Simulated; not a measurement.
# F6NaBiCs2, BLYP: a self-consistent calculation at fixed positions

Program: an electronic-structure code (development build), plane waves with its own PAW datasets. The cell is strained, with displaced atoms. It was generated, and needn't be a real material.

## Input

Lengths are in Å, energies in eV and positions fractional. Keys for the starting density, mixing and convergence are left out.

```yaml
crystal:
  lattice:
    - [-0.034605, 4.557144, 4.64818]
    - [4.645657, -0.090096, 4.703671]
    - [4.563348, 4.530327, -0.007788]
  atoms:
    - { symbol: F, position: [0.767956, 0.225562, 0.249637] }
    - { symbol: F, position: [0.235758, 0.747065, 0.249435] }
    - { symbol: F, position: [0.24516, 0.756236, 0.758077] }
    - { symbol: F, position: [0.757366, 0.236132, 0.749999] }
    - { symbol: F, position: [0.223692, 0.250904, 0.768346] }
    - { symbol: F, position: [0.765311, 0.770335, 0.225173] }
    - { symbol: Na, position: [0.501693, 0.500186, 0.501502] }
    - { symbol: Bi, position: [0.006161, 0.001781, 0.995082] }
    - { symbol: Cs, position: [0.249218, 0.250458, 0.256998] }
    - { symbol: Cs, position: [0.751026, 0.753812, 0.749895] }
kpoints:
  mp_grid: { grid: [4, 4, 4], shift: [0.0, 0.0, 0.5] }
magnetization:
  spin_polarized: false
scf:
  occupations: { method: gaussian, width: 0.1033 }
  lower_state_search: "off"
hamiltonian:
  pseudopotentials: { kind: paw }
  xc: blyp
basis:
  ecutwfc: 420
```

## Result

- Free energy: -30168.5872 eV per cell, -3016.8587 eV per atom (its zero depends on the PAW datasets)
- Energy extrapolated to zero smearing: -30168.5872 eV per cell
- Valence electrons: 84
- k-points at the start of the run: 32
- Spin: not polarised

Electrons near each atom are the smooth valence density's integral over a sphere (radii in Å: F 0.96, Na 1.40, Bi 1.40, Cs 1.40). The spheres may overlap, only waves up to 11 Å⁻¹ are summed, and the values aren't ionic charges.

| Atom | Electrons |
|---|---|
| F 1 | 6.70 |
| F 2 | 6.69 |
| F 3 | 6.70 |
| F 4 | 6.69 |
| F 5 | 6.70 |
| F 6 | 6.70 |
| Na 7 | 8.28 |
| Bi 8 | 12.73 |
| Cs 9 | 6.68 |
| Cs 10 | 6.68 |

Long-wave Fourier components of the smooth valence density, as its integral over the cell times exp(-iG·r), in electrons:

| h k l | d, Å | Re | Im |
|---|---|---|---|
| 0 1 0 | 5.434 | 6.42 | -0.08 |
| 1 0 0 | 5.349 | 7.34 | -0.32 |
| 0 0 1 | 5.306 | 5.55 | 0.48 |
| 1 1 1 | 5.294 | 5.61 | -0.01 |
| 1 1 0 | 4.679 | 20.7 | 1.11 |
| 0 1 1 | 4.620 | 20.5 | 0.20 |
| 1 0 1 | 4.587 | 20.5 | -0.43 |
| 1 2 1 | 3.304 | 11.2 | 1.08 |
| 0 1 -1 | 3.298 | 11.2 | 1.10 |
| 1 -1 0 | 3.297 | 11.2 | 2.46 |
| 1 0 -1 | 3.272 | 11.3 | -0.19 |
| 2 1 1 | 3.254 | 11.1 | -2.92 |
| 1 1 2 | 3.215 | 10.6 | -0.92 |
| 1 2 0 | 2.838 | -0.61 | -0.01 |

This state isn't known to be the ground state.
